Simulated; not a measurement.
# NaLaS2, PBE: a self-consistent calculation at fixed positions

Program: an electronic-structure code (development build), plane waves with its own PAW datasets. The cell is a known structure type with other elements put in, at an estimated volume. It was generated, and needn't be a real material.

## Input

Lengths are in Å, energies in eV and positions fractional. Keys for the starting density, mixing and convergence are left out.

```yaml
crystal:
  lattice:
    - [3.972834, 0.0, 0.0]
    - [-1.986417, 3.440578, 0.0]
    - [-1.986417, 1.146859, 6.967081]
  atoms:
    - { symbol: Na, position: [0.0, 0.0, 0.0] }
    - { symbol: La, position: [0.5, 0.5, 0.5] }
    - { symbol: S, position: [0.23595, 0.76405, 0.70785] }
    - { symbol: S, position: [0.76405, 0.23595, 0.29215] }
kpoints:
  mp_grid: { grid: [5, 5, 3], shift: [0.5, 0.5, 0.5] }
magnetization:
  spin_polarized: false
scf:
  occupations: { method: fermi_dirac }
  lower_state_search: "off"
hamiltonian:
  pseudopotentials: { kind: paw }
  xc: pbe
basis:
  ecutwfc: 420
```

## Result

- Free energy: -9547.3477 eV per cell, -2386.8369 eV per atom (its zero depends on the PAW datasets)
- Energy extrapolated to zero smearing: -9547.3477 eV per cell
- Valence electrons: 32
- k-points at the start of the run: 24
- Spin: not polarised

Electrons near each atom are the smooth valence density's integral over a sphere (radii in Å: Na 1.40, La 1.40, S 1.32). The spheres may overlap, only waves up to 11 Å⁻¹ are summed, and the values aren't ionic charges.

| Atom | Electrons |
|---|---|
| Na 1 | 8.19 |
| La 2 | 8.40 |
| S 3 | 5.49 |
| S 4 | 5.49 |

Long-wave Fourier components of the smooth valence density, as its integral over the cell times exp(-iG·r), in electrons:

| h k l | d, Å | Re | Im |
|---|---|---|---|
| 0 0 1 | 6.967 | -3.34 | 0.00 |
| 0 0 2 | 3.483 | 6.25 | 0.00 |
| 0 1 0 | 3.395 | 2.69 | 0.00 |
| 1 -1 -1 | 3.395 | 2.69 | 0.00 |
| 1 0 0 | 3.395 | 2.69 | 0.00 |
| 0 1 1 | 3.268 | 5.39 | 0.00 |
| 1 -1 0 | 3.268 | 5.40 | 0.00 |
| 1 0 -1 | 3.268 | 5.39 | 0.00 |
| 0 1 -1 | 2.874 | 15.0 | 0.00 |
| 1 0 1 | 2.874 | 15.0 | 0.00 |
| 1 -1 -2 | 2.874 | 15.0 | 0.00 |
| 0 1 2 | 2.656 | 4.92 | 0.00 |
| 1 -1 1 | 2.656 | 4.92 | 0.00 |
| 1 0 -2 | 2.656 | 4.92 | 0.00 |

This state isn't known to be the ground state.
